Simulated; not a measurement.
# Sn2Co2S8Cu4, PBE: a self-consistent calculation at fixed positions

Program: an electronic-structure code (development build), plane waves with its own PAW datasets. The cell is a slab in vacuum. It was generated, and needn't be a real material.

## Input

Lengths are in Å, energies in eV and positions fractional. Keys for the starting density, mixing and convergence are left out.

```yaml
crystal:
  lattice:
    - [5.580068, 0.0, 0.0]
    - [0.056415, -5.599087, 0.0]
    - [0.0, 0.0, 26.47332581]
  atoms:
    - { symbol: Sn, position: [0.895896, 0.943946, 0.47362698] }
    - { symbol: Sn, position: [0.432329, 0.409038, 0.6789221] }
    - { symbol: Co, position: [0.447393, 0.487724, 0.46833469] }
    - { symbol: Co, position: [0.922241, 0.913292, 0.67785057] }
    - { symbol: S, position: [0.656254, 0.707994, 0.41483421] }
    - { symbol: S, position: [0.162668, 0.180146, 0.61518916] }
    - { symbol: S, position: [0.19838, 0.736609, 0.3250764] }
    - { symbol: S, position: [0.682479, 0.221457, 0.52262149] }
    - { symbol: S, position: [0.215092, 0.180575, 0.42539329] }
    - { symbol: S, position: [0.68706, 0.678282, 0.61826909] }
    - { symbol: S, position: [0.658124, 0.14754, 0.32107791] }
    - { symbol: S, position: [0.166958, 0.696261, 0.53011578] }
    - { symbol: Cu, position: [0.442737, 0.910748, 0.37366381] }
    - { symbol: Cu, position: [0.970374, 0.460579, 0.57339895] }
    - { symbol: Cu, position: [0.903172, 0.400132, 0.37094397] }
    - { symbol: Cu, position: [0.402046, 0.904251, 0.56569434] }
kpoints:
  mp_grid: { grid: [3, 3, 1], shift: [0.5, 0.5, 0.0] }
magnetization:
  spin_polarized: false
scf:
  occupations: { method: fermi_dirac }
  lower_state_search: "off"
hamiltonian:
  pseudopotentials: { kind: paw }
  xc: pbe
efield:
  axis: 3
  dipole_correction: true
  amplitude: -0.005
basis:
  ecutwfc: 420
```

## Result

- Free energy: -56012.8879 eV per cell, -3500.8055 eV per atom (its zero depends on the PAW datasets)
- Energy extrapolated to zero smearing: -56012.5159 eV per cell
- Valence electrons: 186
- k-points at the start of the run: 5
- Spin: not polarised

Electrons near each atom are the smooth valence density's integral over a sphere (radii in Å: Sn 1.40, Co 1.39, S 1.32, Cu 1.40). The spheres may overlap, only waves up to 11 Å⁻¹ are summed, and the values aren't ionic charges.

| Atom | Electrons |
|---|---|
| Sn 1 | 12.32 |
| Sn 2 | 12.02 |
| Co 3 | 16.37 |
| Co 4 | 15.95 |
| S 5 | 5.69 |
| S 6 | 5.33 |
| S 7 | 5.07 |
| S 8 | 5.34 |
| S 9 | 5.25 |
| S 10 | 5.30 |
| S 11 | 5.04 |
| S 12 | 5.73 |
| Cu 13 | 19.22 |
| Cu 14 | 18.94 |
| Cu 15 | 18.17 |
| Cu 16 | 18.73 |

Long-wave Fourier components of the smooth valence density, as its integral over the cell times exp(-iG·r), in electrons:

| h k l | d, Å | Re | Im |
|---|---|---|---|
| 0 0 1 | 26.473 | -140 | 4.39 |
| 0 0 2 | 13.237 | 43.2 | -0.55 |
| 0 0 3 | 8.824 | 28.4 | -5.39 |
| 0 0 4 | 6.618 | -36.4 | -0.39 |
| 0 1 0 | 5.599 | -0.55 | 10.0 |
| 1 0 0 | 5.580 | -3.08 | 0.73 |
| 0 1 1 | 5.478 | 0.07 | -8.88 |
| 0 1 -1 | 5.478 | 6.10 | -7.96 |
| 1 0 1 | 5.460 | 6.69 | 10.9 |
| 1 0 -1 | 5.460 | 1.21 | -8.26 |
| 0 0 5 | 5.295 | 7.62 | 19.1 |
| 0 1 2 | 5.157 | -3.08 | 5.66 |
| 0 1 -2 | 5.157 | -11.8 | 3.81 |
| 1 0 2 | 5.142 | -11.7 | -18.7 |

This state isn't known to be the ground state.
